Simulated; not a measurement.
# F3KMn, PBE0: a self-consistent calculation at fixed positions

Program: an electronic-structure code (development build), plane waves with its own PAW datasets. The cell is strained, with displaced atoms. It was generated, and needn't be a real material.

## Input

Lengths are in Å, energies in eV and positions fractional. Keys for the starting density, mixing and convergence are left out.

```yaml
crystal:
  lattice:
    - [4.28453, 0.008963, 0.079627]
    - [0.008963, 4.23157, 0.154271]
    - [0.079627, 0.154271, 4.223948]
  atoms:
    - { symbol: F, position: [0.44976, 0.99572, 0.981272], spin: 0.0 }
    - { symbol: F, position: [0.00583, 0.543899, 0.961478], spin: 0.0 }
    - { symbol: F, position: [0.063033, 0.94983, 0.579074], spin: 0.0 }
    - { symbol: K, position: [0.530762, 0.469915, 0.509722], spin: 0.0 }
    - { symbol: Mn, position: [0.976317, 0.001127, 0.003315], spin: 4.5 }
kpoints:
  mp_grid: { grid: [3, 3, 3], shift: [0, 0, 0] }
magnetization:
  spin_polarized: true
scf:
  occupations: { method: fermi_dirac, width: 0.013 }
hamiltonian:
  pseudopotentials: { kind: paw }
  xc: pbe0
basis:
  ecutwfc: 420
```

## Result

The hybrid ran on the mesh above. Its free energy and density were then corrected to a 4×4×4 mesh, by adding the change that a PBE run showed between the two meshes.

- Free energy: -7866.6019 eV per cell, -1573.3204 eV per atom (its zero depends on the PAW datasets)
- Valence electrons: 45
- k-points at the start of the run: 14
- Spin: collinear
- Total spin moment of the cell: about 5.0 μB

Electrons near each atom are the smooth valence density's integral over a sphere (radii in Å: F 0.96, K 1.40, Mn 1.40). The spheres may overlap, only waves up to 11 Å⁻¹ are summed, and the values aren't ionic charges. The spin moments are the program's own, from other spheres that don't overlap.

| Atom | Electrons | Spin moment, μB |
|---|---|---|
| F 1 | 6.75 | 0.06 |
| F 2 | 6.77 | 0.06 |
| F 3 | 6.80 | 0.07 |
| K 4 | 7.80 | 0.00 |
| Mn 5 | 14.44 | 3.92 |

Long-wave Fourier components of the smooth valence density, as its integral over the cell times exp(-iG·r), in electrons:

| h k l | d, Å | Re | Im |
|---|---|---|---|
| 1 0 0 | 4.282 | 11.7 | -1.66 |
| 0 1 0 | 4.223 | 12.0 | 2.58 |
| 0 0 1 | 4.213 | 12.5 | 5.44 |
| 0 1 1 | 3.098 | 10.0 | 2.40 |
| 1 0 1 | 3.061 | 12.2 | 3.22 |
| 1 1 0 | 3.010 | 10.3 | 0.82 |
| 1 -1 0 | 3.004 | 8.38 | -6.83 |
| 1 0 -1 | 2.949 | 9.42 | -2.06 |
| 0 1 -1 | 2.880 | 11.7 | -0.42 |
| 1 1 1 | 2.545 | -8.69 | 2.28 |
| 1 -1 -1 | 2.476 | -9.43 | 3.15 |
| 1 -1 1 | 2.417 | -5.11 | 3.33 |
| 1 1 -1 | 2.364 | -8.08 | 0.76 |
| 2 0 0 | 2.141 | 21.7 | 0.35 |

This state isn't known to be the ground state.
